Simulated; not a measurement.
# SbMgCu, a composed functional: a self-consistent calculation at fixed positions

Program: an electronic-structure code (development build), plane waves with its own PAW datasets. The cell matches entry 1536177 of the Crystallography Open Database, at 1.003 times its volume per atom.

## Input

Lengths are in Å, energies in eV and positions fractional. Keys for the starting density, mixing and convergence are left out.

```yaml
crystal:
  lattice:
    - [0.0, 3.086897, 3.086897]
    - [3.086897, 0.0, 3.086897]
    - [3.086897, 3.086897, 0.0]
  atoms:
    - { symbol: Sb, position: [0.0, 0.0, 0.0] }
    - { symbol: Mg, position: [0.5, 0.5, 0.5] }
    - { symbol: Cu, position: [0.25, 0.25, 0.25] }
kpoints:
  mp_grid: { grid: [5, 5, 5], shift: [0.0, 0.0, 0.0] }
magnetization:
  spin_polarized: false
scf:
  occupations: { method: fermi_dirac }
  lower_state_search: "off"
hamiltonian:
  pseudopotentials: { kind: paw }
  xc: { exchange: r2scan, correlation: pbe }
basis:
  ecutwfc: 500
```

## Result

- Free energy: -15056.7262 eV per cell, -5018.9087 eV per atom (its zero depends on the PAW datasets)
- Energy extrapolated to zero smearing: -15056.7211 eV per cell
- Valence electrons: 44
- k-points at the start of the run: 10
- Spin: not polarised

Electrons near each atom are the smooth valence density's integral over a sphere (radii in Å: Sb 1.40, Mg 1.40, Cu 1.40). The spheres may overlap, only waves up to 11 Å⁻¹ are summed, and the values aren't ionic charges.

| Atom | Electrons |
|---|---|
| Sb 1 | 13.22 |
| Mg 2 | 8.88 |
| Cu 3 | 18.77 |

Long-wave Fourier components of the smooth valence density, as its integral over the cell times exp(-iG·r), in electrons:

| h k l | d, Å | Re | Im |
|---|---|---|---|
| 0 0 1 | 3.564 | 2.58 | -15.7 |
| 0 1 0 | 3.564 | 2.58 | -15.7 |
| 1 0 0 | 3.564 | 2.58 | -15.7 |
| 1 1 1 | 3.564 | 2.58 | 15.7 |
| 0 1 1 | 3.087 | 1.46 | 0.00 |
| 1 0 1 | 3.087 | 1.46 | 0.00 |
| 1 1 0 | 3.087 | 1.46 | 0.00 |
| 0 1 -1 | 2.183 | 24.6 | 0.00 |
| 1 0 -1 | 2.183 | 24.6 | 0.00 |
| 1 1 2 | 2.183 | 24.6 | 0.00 |
| 1 -1 0 | 2.183 | 24.6 | 0.00 |
| 1 2 1 | 2.183 | 24.6 | 0.00 |
| 2 1 1 | 2.183 | 24.6 | 0.00 |
| 0 1 2 | 1.861 | -0.19 | 10.6 |

This state isn't known to be the ground state.
